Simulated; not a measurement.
# Fe4As4Rh4, r2SCAN: a self-consistent calculation at fixed positions

Program: an electronic-structure code (development build), plane waves with its own PAW datasets. The cell is a known structure type with other elements put in, then strained and with its atoms displaced. It was generated, and needn't be a real material.

## Input

Lengths are in Å, energies in eV and positions fractional. Keys for the starting density, mixing and convergence are left out.

```yaml
crystal:
  lattice:
    - [6.781242, -0.057611, -0.004234]
    - [-0.032938, 3.883758, 0.004511]
    - [-0.004139, 0.007712, 6.657428]
  atoms:
    - { symbol: Fe, position: [0.012324, 0.333232, 0.732752] }
    - { symbol: Fe, position: [0.489263, 0.771119, 0.220894] }
    - { symbol: Fe, position: [0.50585, 0.259992, 0.770492] }
    - { symbol: Fe, position: [0.99118, 0.752351, 0.272393] }
    - { symbol: As, position: [0.211682, 0.22305, 0.095825] }
    - { symbol: As, position: [0.264058, 0.728797, 0.569897] }
    - { symbol: As, position: [0.705846, 0.242953, 0.425343] }
    - { symbol: As, position: [0.772266, 0.750738, 0.920065] }
    - { symbol: Rh, position: [0.304645, 0.290326, 0.401167] }
    - { symbol: Rh, position: [0.230341, 0.649174, 0.928508] }
    - { symbol: Rh, position: [0.764138, 0.163661, 0.104001] }
    - { symbol: Rh, position: [0.723826, 0.792017, 0.583989] }
kpoints:
  mp_grid: { grid: [3, 5, 3], shift: [0.0, 0.5, 0.0] }
magnetization:
  spin_polarized: false
scf:
  occupations: { method: fermi_dirac }
  lower_state_search: "off"
hamiltonian:
  pseudopotentials: { kind: paw }
  xc: r2scan
basis:
  ecutwfc: 500
```

## Result

- Free energy: -63051.7850 eV per cell, -5254.3154 eV per atom (its zero depends on the PAW datasets)
- Energy extrapolated to zero smearing: -63051.4329 eV per cell
- Valence electrons: 192
- k-points at the start of the run: 23
- Spin: not polarised

Electrons near each atom are the smooth valence density's integral over a sphere (radii in Å: Fe 1.40, As 1.40, Rh 1.40). The spheres may overlap, only waves up to 11 Å⁻¹ are summed, and the values aren't ionic charges.

| Atom | Electrons |
|---|---|
| Fe 1 | 15.55 |
| Fe 2 | 15.63 |
| Fe 3 | 15.42 |
| Fe 4 | 15.47 |
| As 5 | 15.32 |
| As 6 | 14.84 |
| As 7 | 15.14 |
| As 8 | 15.00 |
| Rh 9 | 17.08 |
| Rh 10 | 17.03 |
| Rh 11 | 17.05 |
| Rh 12 | 16.96 |

Long-wave Fourier components of the smooth valence density, as its integral over the cell times exp(-iG·r), in electrons:

| h k l | d, Å | Re | Im |
|---|---|---|---|
| 1 0 0 | 6.780 | -4.26 | -0.22 |
| 0 0 1 | 6.657 | -0.12 | -5.22 |
| 1 0 -1 | 4.753 | 10.5 | -3.06 |
| 1 0 1 | 4.747 | 6.80 | 0.33 |
| 0 1 0 | 3.883 | -5.25 | 1.08 |
| 1 -1 0 | 3.395 | -3.40 | 14.5 |
| 2 0 0 | 3.390 | -34.5 | -2.74 |
| 0 1 1 | 3.358 | 4.82 | -13.3 |
| 0 1 -1 | 3.351 | -1.84 | 14.6 |
| 1 1 0 | 3.345 | -8.85 | 24.3 |
| 0 0 2 | 3.329 | -3.94 | -2.35 |
| 1 -1 -1 | 3.027 | 3.39 | 11.3 |
| 2 0 -1 | 3.023 | -7.08 | -3.37 |
| 1 -1 1 | 3.021 | 0.73 | 3.35 |

This state isn't known to be the ground state.
